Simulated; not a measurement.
# IGd3Tm3, PBE: a self-consistent calculation at fixed positions

Program: an electronic-structure code (development build), plane waves with its own PAW datasets. The system is an isolated atom, molecule or cluster in a periodic box.

## Input

Lengths are in Å, energies in eV and positions fractional. Keys for the starting density, mixing and convergence are left out.

```yaml
crystal:
  lattice:
    - [16.145952, 0.0, 0.0]
    - [0.0, 16.145952, 0.0]
    - [0.0, 0.0, 16.145952]
  atoms:
    - { symbol: I, position: [0.5, 0.5, 0.5] }
    - { symbol: Gd, position: [0.358123528, 0.641876472, 0.563722637] }
    - { symbol: Tm, position: [0.358123528, 0.5, 0.680251284] }
    - { symbol: Tm, position: [0.5, 0.641876472, 0.680251284] }
    - { symbol: Gd, position: [0.358123528, 0.358123528, 0.563722637] }
    - { symbol: Tm, position: [0.5, 0.358123528, 0.680251284] }
    - { symbol: Gd, position: [0.641876472, 0.641876472, 0.563722637] }
kpoints:
  mp_grid: { grid: [1, 1, 1], shift: [0.0, 0.0, 0.0] }
magnetization:
  spin_polarized: false
scf:
  occupations: { method: fermi_dirac }
  lower_state_search: "off"
hamiltonian:
  pseudopotentials: { kind: paw }
  xc: pbe
basis:
  ecutwfc: 420
```

## Result

- Free energy: -74213.7446 eV per cell, -10601.9635 eV per atom (its zero depends on the PAW datasets)
- Energy extrapolated to zero smearing: -74211.8830 eV per cell
- Valence electrons: 140
- k-points at the start of the run: 1
- Spin: not polarised

Electrons near each atom are the smooth valence density's integral over a sphere (radii in Å: I 1.40, Gd 1.40, Tm 1.40). The spheres may overlap, only waves up to 11 Å⁻¹ are summed, and the values aren't ionic charges.

| Atom | Electrons |
|---|---|
| I 1 | 15.09 |
| Gd 2 | 15.92 |
| Tm 3 | 21.01 |
| Tm 4 | 20.97 |
| Gd 5 | 15.93 |
| Tm 6 | 20.88 |
| Gd 7 | 15.84 |

Long-wave Fourier components of the smooth valence density, as its integral over the cell times exp(-iG·r), in electrons:

| h k l | d, Å | Re | Im |
|---|---|---|---|
| 0 0 1 | 16.146 | -93.9 | 81.9 |
| 0 1 0 | 16.146 | -101 | 13.6 |
| 1 0 0 | 16.146 | -109 | -31.2 |
| 0 1 1 | 11.417 | 62.1 | -70.2 |
| 0 1 -1 | 11.417 | 72.5 | 45.7 |
| 1 0 1 | 11.417 | 91.7 | -45.8 |
| 1 0 -1 | 11.417 | 50.0 | 85.1 |
| 1 1 0 | 11.417 | 68.2 | 17.3 |
| 1 -1 0 | 11.417 | 88.8 | 34.1 |
| 1 1 1 | 9.322 | -57.8 | 33.8 |
| 1 1 -1 | 9.322 | -27.0 | -48.4 |
| 1 -1 1 | 9.322 | -82.8 | 26.6 |
| 1 -1 -1 | 9.322 | -39.2 | -71.4 |
| 0 0 2 | 8.073 | 8.51 | -84.9 |

This state isn't known to be the ground state.
